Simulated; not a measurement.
# Sn12O23, r2SCAN: a self-consistent calculation at fixed positions

Program: an electronic-structure code (development build), plane waves with its own PAW datasets. The cell is a crystal's, with a point defect. It was generated, and needn't be a real material.

## Input

Lengths are in Å, energies in eV and positions fractional. Keys for the starting density, mixing and convergence are left out.

```yaml
crystal:
  lattice:
    - [4.77877121, 4.77877121, 0.0]
    - [-4.77877121, 4.77877121, 0.0]
    - [0.0, 0.0, 9.46196699]
  atoms:
    - { symbol: Sn, position: [0.0, 0.0, 0.0], spin: 0.3333 }
    - { symbol: Sn, position: [0.0, 0.0, 0.333333333] }
    - { symbol: Sn, position: [0.0, 0.0, 0.666666667], spin: 0.3333 }
    - { symbol: Sn, position: [0.5, 0.5, 0.0] }
    - { symbol: Sn, position: [0.5, 0.5, 0.333333333] }
    - { symbol: Sn, position: [0.5, 0.5, 0.666666667] }
    - { symbol: Sn, position: [0.5, 0.0, 0.166666667] }
    - { symbol: Sn, position: [0.5, 0.0, 0.5] }
    - { symbol: Sn, position: [0.5, 0.0, 0.833333333] }
    - { symbol: Sn, position: [0.0, 0.5, 0.166666667] }
    - { symbol: Sn, position: [0.0, 0.5, 0.5] }
    - { symbol: Sn, position: [0.0, 0.5, 0.833333333], spin: 0.3333 }
    - { symbol: O, position: [0.304, 0.0, 0.0] }
    - { symbol: O, position: [0.304, 0.0, 0.333333333] }
    - { symbol: O, position: [0.304, 0.0, 0.666666667] }
    - { symbol: O, position: [0.804, 0.5, 0.0] }
    - { symbol: O, position: [0.804, 0.5, 0.333333333] }
    - { symbol: O, position: [0.804, 0.5, 0.666666667] }
    - { symbol: O, position: [0.696, 0.0, 0.0] }
    - { symbol: O, position: [0.696, 0.0, 0.333333333] }
    - { symbol: O, position: [0.696, 0.0, 0.666666667] }
    - { symbol: O, position: [0.196, 0.5, 0.0] }
    - { symbol: O, position: [0.196, 0.5, 0.333333333] }
    - { symbol: O, position: [0.196, 0.5, 0.666666667] }
    - { symbol: O, position: [0.5, 0.696, 0.166666667] }
    - { symbol: O, position: [0.5, 0.696, 0.5] }
    - { symbol: O, position: [0.5, 0.696, 0.833333333] }
    - { symbol: O, position: [0.0, 0.196, 0.166666667] }
    - { symbol: O, position: [0.0, 0.196, 0.5] }
    - { symbol: O, position: [0.0, 0.196, 0.833333333] }
    - { symbol: O, position: [0.5, 0.304, 0.166666667] }
    - { symbol: O, position: [0.5, 0.304, 0.5] }
    - { symbol: O, position: [0.5, 0.304, 0.833333333] }
    - { symbol: O, position: [0.0, 0.804, 0.166666667] }
    - { symbol: O, position: [0.0, 0.804, 0.5] }
kpoints:
  mp_grid: { grid: [3, 3, 2], shift: [0.5, 0.5, 0.0] }
magnetization:
  spin_polarized: true
scf:
  occupations: { method: fermi_dirac }
hamiltonian:
  pseudopotentials: { kind: paw }
  xc: r2scan
basis:
  ecutwfc: 500
total_charge: 1
```

## Result

- Free energy: -85554.0712 eV per cell, -2444.4020 eV per atom (its zero depends on the PAW datasets)
- Energy extrapolated to zero smearing: -85554.0528 eV per cell
- Valence electrons: 305
- k-points at the start of the run: 8
- Spin: collinear

Electrons near each atom are the smooth valence density's integral over a sphere (radii in Å: Sn 1.40, O 0.95). The spheres may overlap, only waves up to 11 Å⁻¹ are summed, and the values aren't ionic charges. The spin moments are the program's own, from other spheres that don't overlap.

| Atom | Electrons | Spin moment, μB |
|---|---|---|
| Sn 1 | 12.53 | 0.02 |
| Sn 2 | 12.65 | 0.00 |
| Sn 3 | 12.53 | 0.02 |
| Sn 4 | 12.66 | 0.00 |
| Sn 5 | 12.65 | 0.00 |
| Sn 6 | 12.66 | 0.00 |
| Sn 7 | 12.65 | 0.00 |
| Sn 8 | 12.65 | 0.00 |
| Sn 9 | 12.67 | 0.00 |
| Sn 10 | 12.66 | 0.00 |
| Sn 11 | 12.66 | 0.00 |
| Sn 12 | 12.52 | 0.01 |
| O 13 | 5.79 | 0.03 |
| O 14 | 5.80 | 0.00 |
| O 15 | 5.79 | 0.03 |
| O 16 | 5.79 | 0.03 |
| O 17 | 5.80 | 0.00 |
| O 18 | 5.79 | 0.03 |
| O 19 | 5.79 | 0.03 |
| O 20 | 5.80 | 0.00 |
| O 21 | 5.79 | 0.03 |
| O 22 | 5.79 | 0.03 |
| O 23 | 5.80 | 0.00 |
| O 24 | 5.79 | 0.03 |
| O 25 | 5.81 | 0.00 |
| O 26 | 5.80 | 0.00 |
| O 27 | 5.81 | 0.00 |
| O 28 | 5.81 | 0.00 |
| O 29 | 5.81 | 0.00 |
| O 30 | 5.78 | 0.07 |
| O 31 | 5.80 | 0.01 |
| O 32 | 5.80 | 0.01 |
| O 33 | 5.81 | 0.00 |
| O 34 | 5.80 | 0.02 |
| O 35 | 5.80 | 0.02 |

Long-wave Fourier components of the smooth valence density, as its integral over the cell times exp(-iG·r), in electrons:

| h k l | d, Å | Re | Im |
|---|---|---|---|
| 0 0 1 | 9.462 | -3.00 | -5.20 |
| 0 1 0 | 6.758 | -1.92 | -5.45 |
| 1 0 0 | 6.758 | -5.84 | 0.00 |
| 0 1 1 | 5.500 | 3.66 | -4.27 |
| 0 1 -1 | 5.500 | -5.53 | -1.04 |
| 1 0 1 | 5.500 | -2.83 | -4.90 |
| 1 0 -1 | 5.500 | -2.83 | 4.90 |
| 1 1 0 | 4.779 | -1.78 | -5.18 |
| 1 -1 0 | 4.779 | -1.78 | 5.18 |
| 0 0 2 | 4.731 | 2.71 | -4.69 |
| 1 1 1 | 4.266 | 3.45 | -3.99 |
| 1 1 -1 | 4.266 | -5.18 | -0.99 |
| 1 -1 1 | 4.266 | -5.18 | 0.99 |
| 1 -1 -1 | 4.266 | 3.45 | 3.99 |

This state isn't known to be the ground state.
